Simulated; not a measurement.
# In2Pt2As, a composed functional: a self-consistent calculation at fixed positions

Program: an electronic-structure code (development build), plane waves with its own PAW datasets. The cell is a crystal's, with a point defect. It was generated, and needn't be a real material.

## Input

Lengths are in Å, energies in eV and positions fractional. Keys for the starting density, mixing and convergence are left out.

```yaml
crystal:
  lattice:
    - [4.158325, 0.091712, 0.055496]
    - [-1.999737, 3.505022, 0.071755]
    - [0.089425, 0.185141, 6.575751]
  atoms:
    - { symbol: In, position: [0.316713, 0.587024, 0.001881] }
    - { symbol: In, position: [0.659136, 0.248763, 0.482366] }
    - { symbol: Pt, position: [0.257335, 0.595765, 0.390917] }
    - { symbol: Pt, position: [0.659782, 0.344311, 0.88736] }
    - { symbol: As, position: [0.018804, 0.000741, 0.779638] }
kpoints:
  mp_grid: { grid: [5, 5, 3], shift: [0.0, 0.0, 0.0] }
magnetization:
  spin_polarized: false
scf:
  occupations: { method: fermi_dirac, width: 0.0418 }
  lower_state_search: "off"
hamiltonian:
  pseudopotentials: { kind: paw }
  xc: { exchange: { rpbe: 0.57, rpw86: 0.43 }, correlation: lda }
basis:
  ecutwfc: 420
```

## Result

- Free energy: -41575.7936 eV per cell, -8315.1587 eV per atom (its zero depends on the PAW datasets)
- Energy extrapolated to zero smearing: -41575.7861 eV per cell
- Valence electrons: 77
- k-points at the start of the run: 38
- Spin: not polarised

Electrons near each atom are the smooth valence density's integral over a sphere (radii in Å: In 1.40, Pt 1.40, As 1.40). The spheres may overlap, only waves up to 11 Å⁻¹ are summed, and the values aren't ionic charges.

| Atom | Electrons |
|---|---|
| In 1 | 12.16 |
| In 2 | 12.01 |
| Pt 3 | 17.38 |
| Pt 4 | 17.66 |
| As 5 | 14.44 |

Long-wave Fourier components of the smooth valence density, as its integral over the cell times exp(-iG·r), in electrons:

| h k l | d, Å | Re | Im |
|---|---|---|---|
| 0 0 1 | 6.566 | 2.31 | 12.2 |
| 1 0 0 | 3.654 | -4.55 | -3.98 |
| 0 1 0 | 3.544 | -13.5 | -7.47 |
| 1 -1 0 | 3.518 | -8.86 | 1.80 |
| 0 0 2 | 3.283 | 10.4 | 28.7 |
| 1 0 1 | 3.264 | -13.4 | 9.34 |
| 0 1 1 | 3.193 | 7.11 | 11.9 |
| 1 0 -1 | 3.126 | 10.2 | -4.83 |
| 1 -1 -1 | 3.109 | -4.94 | -15.3 |
| 1 -1 1 | 3.093 | 22.1 | 8.04 |
| 0 1 -1 | 3.049 | -11.6 | -12.1 |
| 1 0 2 | 2.506 | -14.5 | -2.97 |
| 0 1 2 | 2.478 | -11.9 | -11.7 |
| 1 -1 -2 | 2.408 | -16.9 | 9.84 |

This state isn't known to be the ground state.
